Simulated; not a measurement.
# Dy2As4, r2SCAN +U: a self-consistent calculation at fixed positions

Program: an electronic-structure code (development build), plane waves with its own PAW datasets. The cell is a known structure type with other elements put in, at an estimated volume. It was generated, and needn't be a real material.

## Input

Lengths are in Å, energies in eV and positions fractional. Keys for the starting density, mixing and convergence are left out.

```yaml
crystal:
  lattice:
    - [0.0, 4.267706, 4.267706]
    - [4.267706, 0.0, 4.267706]
    - [4.267706, 4.267706, 0.0]
  atoms:
    - { symbol: Dy, position: [0.0, 0.0, 0.0] }
    - { symbol: Dy, position: [0.25, 0.25, 0.25] }
    - { symbol: As, position: [0.625, 0.625, 0.625] }
    - { symbol: As, position: [0.125, 0.625, 0.625] }
    - { symbol: As, position: [0.625, 0.625, 0.125] }
    - { symbol: As, position: [0.625, 0.125, 0.625] }
kpoints:
  mp_grid: { grid: [4, 4, 4], shift: [0.0, 0.0, 0.0] }
magnetization:
  spin_polarized: false
scf:
  occupations: { method: fermi_dirac }
hamiltonian:
  pseudopotentials: { kind: paw }
  xc: r2scan
  hubbard: { projectors: atomic, sites: [{ species: Dy, l: f, u_eff: 4.37 }] }
basis:
  ecutwfc: 500
```

## Result

- Free energy: -40685.6732 eV per cell, -6780.9455 eV per atom (its zero depends on the PAW datasets)
- Energy extrapolated to zero smearing: -40685.6111 eV per cell
- Valence electrons: 100
- k-points at the start of the run: 36 (the crystal's symmetry wasn't imposed)
- Spin: not polarised

Electrons near each atom are the smooth valence density's integral over a sphere (radii in Å: Dy 1.40, As 1.40). The spheres may overlap, only waves up to 11 Å⁻¹ are summed, and the values aren't ionic charges.

| Atom | Electrons |
|---|---|
| Dy 1 | 17.84 |
| Dy 2 | 17.84 |
| As 3 | 13.78 |
| As 4 | 13.78 |
| As 5 | 13.78 |
| As 6 | 13.78 |

Eigenvalues of the Hubbard occupation matrices (for one spin):

- Dy 1 4f: 0.00 0.00 0.99 0.99 0.99 0.99 1.00
- Dy 2 4f: 0.00 0.00 0.99 0.99 0.99 0.99 1.00

Long-wave Fourier components of the smooth valence density, as its integral over the cell times exp(-iG·r), in electrons:

| h k l | d, Å | Re | Im |
|---|---|---|---|
| 0 0 1 | 4.928 | -1.67 | 1.67 |
| 0 1 0 | 4.928 | -1.67 | 1.67 |
| 1 0 0 | 4.928 | -1.67 | 1.67 |
| 1 1 1 | 4.928 | -1.67 | -1.67 |
| 0 1 -1 | 3.018 | 25.4 | 0.00 |
| 1 0 -1 | 3.018 | 25.4 | 0.00 |
| 1 1 2 | 3.018 | 25.5 | 0.00 |
| 1 2 1 | 3.018 | 25.4 | 0.00 |
| 1 -1 0 | 3.018 | 25.5 | 0.00 |
| 2 1 1 | 3.018 | 25.4 | 0.00 |
| 0 1 2 | 2.574 | 24.2 | 24.2 |
| 0 2 1 | 2.574 | 24.2 | 24.2 |
| 1 0 2 | 2.574 | 24.2 | 24.2 |
| 1 1 -1 | 2.574 | 24.1 | -24.1 |

This state isn't known to be the ground state.
